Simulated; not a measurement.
# ISb2HoO4, PBE: a self-consistent calculation at fixed positions

Program: an electronic-structure code (development build), plane waves with its own PAW datasets. The cell is a known structure type with other elements put in, then strained and with its atoms displaced. It was generated, and needn't be a real material.

## Input

Lengths are in Å, energies in eV and positions fractional. Keys for the starting density, mixing and convergence are left out.

```yaml
crystal:
  lattice:
    - [3.809968, 0.00417, 0.031868]
    - [0.00417, 3.776035, 0.058965]
    - [0.07816, 0.144618, 9.38994]
  atoms:
    - { symbol: I, position: [0.002992, 0.007095, 0.494512] }
    - { symbol: Sb, position: [0.502422, 0.486755, 0.739713] }
    - { symbol: Sb, position: [0.506484, 0.49827, 0.254714] }
    - { symbol: Ho, position: [0.992443, 0.992952, 0.000667] }
    - { symbol: O, position: [0.503637, 0.984209, 0.862587] }
    - { symbol: O, position: [0.996208, 0.498663, 0.856976] }
    - { symbol: O, position: [0.49989, 0.98803, 0.144164] }
    - { symbol: O, position: [0.005157, 0.504185, 0.144419] }
kpoints:
  mp_grid: { grid: [5, 5, 2], shift: [0.0, 0.5, 0.0] }
magnetization:
  spin_polarized: false
scf:
  occupations: { method: fermi_dirac }
  lower_state_search: "off"
hamiltonian:
  pseudopotentials: { kind: paw }
  xc: pbe
basis:
  ecutwfc: 420
```

## Result

- Free energy: -34072.2876 eV per cell, -4259.0360 eV per atom (its zero depends on the PAW datasets)
- Energy extrapolated to zero smearing: -34071.9629 eV per cell
- Valence electrons: 92
- k-points at the start of the run: 26
- Spin: not polarised

Electrons near each atom are the smooth valence density's integral over a sphere (radii in Å: I 1.40, Sb 1.40, Ho 1.40, O 0.95). The spheres may overlap, only waves up to 11 Å⁻¹ are summed, and the values aren't ionic charges.

| Atom | Electrons |
|---|---|
| I 1 | 15.11 |
| Sb 2 | 12.95 |
| Sb 3 | 13.06 |
| Ho 4 | 19.12 |
| O 5 | 5.69 |
| O 6 | 5.69 |
| O 7 | 5.72 |
| O 8 | 5.72 |

Long-wave Fourier components of the smooth valence density, as its integral over the cell times exp(-iG·r), in electrons:

| h k l | d, Å | Re | Im |
|---|---|---|---|
| 0 0 1 | 9.386 | 17.1 | -0.85 |
| 0 0 2 | 4.693 | 2.93 | 0.12 |
| 1 0 0 | 3.810 | 7.04 | 1.16 |
| 0 1 0 | 3.775 | 6.98 | 0.16 |
| 1 0 1 | 3.550 | 4.38 | 0.62 |
| 0 1 1 | 3.540 | 5.44 | 1.33 |
| 1 0 -1 | 3.510 | 4.50 | 1.28 |
| 0 1 -1 | 3.465 | 3.97 | 2.33 |
| 0 0 3 | 3.128 | -10.4 | -0.48 |
| 0 1 2 | 2.987 | 41.3 | 2.02 |
| 1 0 2 | 2.982 | 40.3 | 1.08 |
| 1 0 -2 | 2.934 | 40.4 | -1.14 |
| 0 1 -2 | 2.898 | 40.3 | -0.40 |
| 1 1 0 | 2.684 | 20.8 | 0.36 |

This state isn't known to be the ground state.
